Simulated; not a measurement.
# Ge2Ag2La2, PBE: a self-consistent calculation at fixed positions

Program: an electronic-structure code (development build), plane waves with its own PAW datasets. The cell is disordered. It was generated, and needn't be a real material.

## Input

Lengths are in Å, energies in eV and positions fractional. Keys for the starting density, mixing and convergence are left out.

```yaml
crystal:
  lattice:
    - [5.265148, -0.255348, -0.291066]
    - [-0.087201, 4.399248, -0.618571]
    - [-0.638155, -0.237018, 6.241051]
  atoms:
    - { symbol: Ge, position: [0.536848, 0.965713, 0.779282] }
    - { symbol: Ge, position: [0.414941, 0.396321, 0.013244] }
    - { symbol: Ag, position: [0.969229, 0.833025, 0.955854] }
    - { symbol: Ag, position: [0.971772, 0.413472, 0.197617] }
    - { symbol: La, position: [0.441365, 0.968226, 0.313417] }
    - { symbol: La, position: [0.011981, 0.24519, 0.637024] }
kpoints:
  mp_grid: { grid: [4, 4, 3], shift: [0.5, 0.0, 0.5] }
magnetization:
  spin_polarized: false
scf:
  occupations: { method: fermi_dirac }
  lower_state_search: "off"
hamiltonian:
  pseudopotentials: { kind: paw }
  xc: pbe
basis:
  ecutwfc: 420
```

## Result

- Free energy: -36271.4689 eV per cell, -6045.2448 eV per atom (its zero depends on the PAW datasets)
- Energy extrapolated to zero smearing: -36271.4023 eV per cell
- Valence electrons: 88
- k-points at the start of the run: 24
- Spin: not polarised

Electrons near each atom are the smooth valence density's integral over a sphere (radii in Å: Ge 1.40, Ag 1.40, La 1.40). The spheres may overlap, only waves up to 11 Å⁻¹ are summed, and the values aren't ionic charges.

| Atom | Electrons |
|---|---|
| Ge 1 | 13.07 |
| Ge 2 | 13.10 |
| Ag 3 | 18.25 |
| Ag 4 | 18.15 |
| La 5 | 8.34 |
| La 6 | 8.34 |

Long-wave Fourier components of the smooth valence density, as the integral over the cell of the density times exp(-iG·r), in electrons:

| h k l | d, Å | Re | Im |
|---|---|---|---|
| 0 0 1 | 6.095 | 28.1 | -1.50 |
| 1 0 0 | 5.195 | 10.4 | -0.70 |
| 0 1 0 | 4.358 | 3.15 | -4.26 |
| 1 0 -1 | 4.328 | 8.80 | 9.57 |
| 0 1 -1 | 3.905 | 2.01 | -13.4 |
| 1 0 1 | 3.663 | 2.70 | -10.9 |
| 1 -1 0 | 3.496 | -7.37 | 1.99 |
| 0 1 1 | 3.270 | -13.4 | 24.9 |
| 1 1 0 | 3.202 | -15.9 | 6.46 |
| 1 1 -1 | 3.164 | 14.2 | 18.6 |
| 1 -1 1 | 3.081 | 12.7 | -2.40 |
| 0 0 2 | 3.048 | -2.42 | -0.39 |
| 1 -1 -1 | 2.986 | 14.4 | -18.2 |
| 1 0 -2 | 2.845 | 3.84 | 3.28 |

This state isn't known to be the ground state.
